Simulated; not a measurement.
# F2MgNa2, PBE: a self-consistent calculation at fixed positions

Program: an electronic-structure code (development build), plane waves with its own PAW datasets. The cell is a crystal's, with a point defect. It was generated, and needn't be a real material.

## Input

Lengths are in Å, energies in eV and positions fractional. Keys for the starting density, mixing and convergence are left out.

```yaml
crystal:
  lattice:
    - [4.125297, 0.076863, 0.157026]
    - [0.076863, 4.398596, 0.040276]
    - [0.253474, 0.065013, 6.714562]
  atoms:
    - { symbol: F, position: [0.234598, 0.247393, 0.22551] }
    - { symbol: F, position: [0.738108, 0.778087, 0.789441] }
    - { symbol: Mg, position: [0.232658, 0.759324, 0.993615] }
    - { symbol: Na, position: [0.210658, 0.237678, 0.629445] }
    - { symbol: Na, position: [0.769081, 0.752505, 0.363392] }
kpoints:
  mp_grid: { grid: [5, 4, 3], shift: [0.5, 0.5, 0.0] }
magnetization:
  spin_polarized: false
scf:
  occupations: { method: cold, width: 0.0123 }
  lower_state_search: "off"
hamiltonian:
  pseudopotentials: { kind: paw }
  xc: pbe
basis:
  ecutwfc: 420
```

## Result

- Free energy: -6514.9389 eV per cell, -1302.9878 eV per atom (its zero depends on the PAW datasets)
- Energy extrapolated to zero smearing: -6514.9390 eV per cell
- Valence electrons: 42
- k-points at the start of the run: 30
- Spin: not polarised

Electrons near each atom are the smooth valence density's integral over a sphere (radii in Å: F 0.96, Mg 1.40, Na 1.40). The spheres may overlap, only waves up to 11 Å⁻¹ are summed, and the values aren't ionic charges.

| Atom | Electrons |
|---|---|
| F 1 | 6.59 |
| F 2 | 6.61 |
| Mg 3 | 8.63 |
| Na 4 | 8.17 |
| Na 5 | 8.17 |

Long-wave Fourier components of the smooth valence density, as its integral over the cell times exp(-iG·r), in electrons:

| h k l | d, Å | Re | Im |
|---|---|---|---|
| 0 0 1 | 6.699 | 0.77 | -0.06 |
| 0 1 0 | 4.396 | 2.39 | 7.98 |
| 1 0 0 | 4.115 | 3.71 | -7.71 |
| 0 1 1 | 3.704 | -1.31 | 9.58 |
| 0 1 -1 | 3.647 | 1.83 | 7.00 |
| 1 0 1 | 3.630 | -2.12 | -7.16 |
| 1 0 -1 | 3.394 | 0.18 | -6.25 |
| 0 0 2 | 3.350 | -4.86 | 1.52 |
| 1 1 0 | 3.058 | -17.0 | -0.91 |
| 1 -1 0 | 2.953 | 16.9 | 1.04 |
| 1 1 1 | 2.856 | 14.3 | 2.01 |
| 1 -1 1 | 2.746 | -15.3 | -1.81 |
| 1 1 -1 | 2.713 | 12.0 | 0.49 |
| 1 0 2 | 2.699 | -15.4 | -7.96 |

This state isn't known to be the ground state.
